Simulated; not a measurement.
# O8W2TbLi2, r2SCAN: a self-consistent calculation at fixed positions

Program: an electronic-structure code (development build), plane waves with its own PAW datasets. The cell is a known structure type with other elements put in, at an estimated volume. It was generated, and needn't be a real material.

## Input

Lengths are in Å, energies in eV and positions fractional. Keys for the starting density, mixing and convergence are left out.

```yaml
crystal:
  lattice:
    - [5.19382, 0.0, 0.0]
    - [2.334265, 5.252724, 0.0]
    - [0.430582, 2.033411, 5.795895]
  atoms:
    - { symbol: O, position: [0.2779, 0.2686, 0.089] }
    - { symbol: O, position: [0.7221, 0.7314, 0.911] }
    - { symbol: W, position: [0.2732, 0.9619, 0.3385] }
    - { symbol: W, position: [0.7268, 0.0381, 0.6615] }
    - { symbol: Tb, position: [0.5, 0.5, 0.0] }
    - { symbol: O, position: [0.8479, 0.2218, 0.3494] }
    - { symbol: O, position: [0.1521, 0.7782, 0.6506] }
    - { symbol: Li, position: [0.943, 0.573, 0.236] }
    - { symbol: Li, position: [0.057, 0.427, 0.764] }
    - { symbol: O, position: [0.2377, 0.7505, 0.181] }
    - { symbol: O, position: [0.7623, 0.2495, 0.819] }
    - { symbol: O, position: [0.664, 0.7878, 0.4381] }
    - { symbol: O, position: [0.336, 0.2122, 0.5619] }
kpoints:
  mp_grid: { grid: [4, 4, 3], shift: [0.0, 0.0, 0.5] }
magnetization:
  spin_polarized: false
scf:
  occupations: { method: fermi_dirac }
  lower_state_search: standard
hamiltonian:
  pseudopotentials: { kind: paw }
  xc: r2scan
basis:
  ecutwfc: 500
```

## Result

- Free energy: -35715.6903 eV per cell, -2747.3608 eV per atom (its zero depends on the PAW datasets)
- Energy extrapolated to zero smearing: -35715.5721 eV per cell
- Valence electrons: 101
- k-points at the start of the run: 26
- Spin: not polarised

Electrons near each atom are the smooth valence density's integral over a sphere (radii in Å: O 0.95, W 1.40, Tb 1.40, Li 1.40). The spheres may overlap, only waves up to 11 Å⁻¹ are summed, and the values aren't ionic charges.

| Atom | Electrons |
|---|---|
| O 1 | 5.83 |
| O 2 | 5.83 |
| W 3 | 12.92 |
| W 4 | 12.92 |
| Tb 5 | 17.37 |
| O 6 | 5.73 |
| O 7 | 5.73 |
| Li 8 | 3.01 |
| Li 9 | 3.01 |
| O 10 | 5.80 |
| O 11 | 5.80 |
| O 12 | 5.71 |
| O 13 | 5.71 |

Long-wave Fourier components of the smooth valence density, as its integral over the cell times exp(-iG·r), in electrons:

| h k l | d, Å | Re | Im |
|---|---|---|---|
| 0 0 1 | 5.796 | 1.98 | 0.00 |
| 0 1 0 | 4.957 | 4.10 | 0.00 |
| 1 0 0 | 4.733 | -14.1 | 0.00 |
| 0 1 1 | 4.592 | -24.4 | 0.00 |
| 1 1 0 | 4.443 | 11.8 | 0.00 |
| 1 1 1 | 3.990 | -5.29 | 0.00 |
| 1 0 -1 | 3.807 | 6.22 | 0.00 |
| 1 0 1 | 3.539 | -28.1 | 0.00 |
| 0 1 -1 | 3.270 | -28.9 | 0.00 |
| 1 1 -1 | 3.193 | 25.2 | 0.00 |
| 0 1 2 | 2.966 | -15.5 | 0.00 |
| 0 0 2 | 2.898 | 3.35 | 0.00 |
| 1 -1 0 | 2.886 | 3.80 | 0.00 |
| 1 -1 -1 | 2.871 | 22.1 | 0.00 |

This state isn't known to be the ground state.
